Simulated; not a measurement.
# H3YbCs, r2SCAN with spin-orbit coupling: a self-consistent calculation at fixed positions

Program: an electronic-structure code (development build), plane waves with its own PAW datasets. The cell is a known structure type with other elements put in, at an estimated volume. It was generated, and needn't be a real material.

## Input

Lengths are in Å, energies in eV and positions fractional. Keys for the starting density, mixing and convergence are left out.

```yaml
crystal:
  lattice:
    - [4.11889, 0.0, 0.0]
    - [0.0, 4.11889, 0.0]
    - [0.0, 0.0, 4.11889]
  atoms:
    - { symbol: H, position: [0.5, 0.0, 0.0] }
    - { symbol: H, position: [0.0, 0.5, 0.0] }
    - { symbol: H, position: [0.0, 0.0, 0.5] }
    - { symbol: Yb, position: [0.0, 0.0, 0.0] }
    - { symbol: Cs, position: [0.5, 0.5, 0.5] }
kpoints:
  mp_grid: { grid: [5, 5, 5], shift: [0.5, 0.5, 0.5] }
magnetization:
  noncollinear: true
  spin_orbit: true
scf:
  occupations: { method: fermi_dirac }
hamiltonian:
  pseudopotentials: { kind: paw_fr }
  xc: r2scan
basis:
  ecutwfc: 500
```

## Result

- Free energy: -19504.2976 eV per cell, -3900.8595 eV per atom (its zero depends on the PAW datasets)
- Energy extrapolated to zero smearing: -19504.2577 eV per cell
- Valence electrons: 36
- k-points at the start of the run: 10
- Spin: spinor wavefunctions, with every site's spin moment under 0.01 μB

Electrons near each atom are the smooth valence density's integral over a sphere (radii in Å: H 0.66, Yb 1.40, Cs 1.40). The spheres may overlap, only waves up to 11 Å⁻¹ are summed, and the values aren't ionic charges.

| Atom | Electrons |
|---|---|
| H 1 | 0.73 |
| H 2 | 0.73 |
| H 3 | 0.73 |
| Yb 4 | 22.23 |
| Cs 5 | 6.76 |

Long-wave Fourier components of the smooth valence density, as its integral over the cell times exp(-iG·r), in electrons:

| h k l | d, Å | Re | Im |
|---|---|---|---|
| 0 0 1 | 4.119 | 15.3 | 0.00 |
| 0 1 0 | 4.119 | 15.3 | 0.00 |
| 1 0 0 | 4.119 | 15.3 | 0.00 |
| 0 1 1 | 2.913 | 18.2 | 0.00 |
| 0 1 -1 | 2.913 | 18.2 | 0.00 |
| 1 0 1 | 2.913 | 18.2 | 0.00 |
| 1 0 -1 | 2.913 | 18.2 | 0.00 |
| 1 1 0 | 2.913 | 18.2 | 0.00 |
| 1 -1 0 | 2.913 | 18.2 | 0.00 |
| 1 1 1 | 2.378 | 10.5 | 0.00 |
| 1 1 -1 | 2.378 | 10.5 | 0.00 |
| 1 -1 1 | 2.378 | 10.5 | 0.00 |
| 1 -1 -1 | 2.378 | 10.5 | 0.00 |
| 0 0 2 | 2.059 | 14.8 | 0.00 |

This state isn't known to be the ground state.
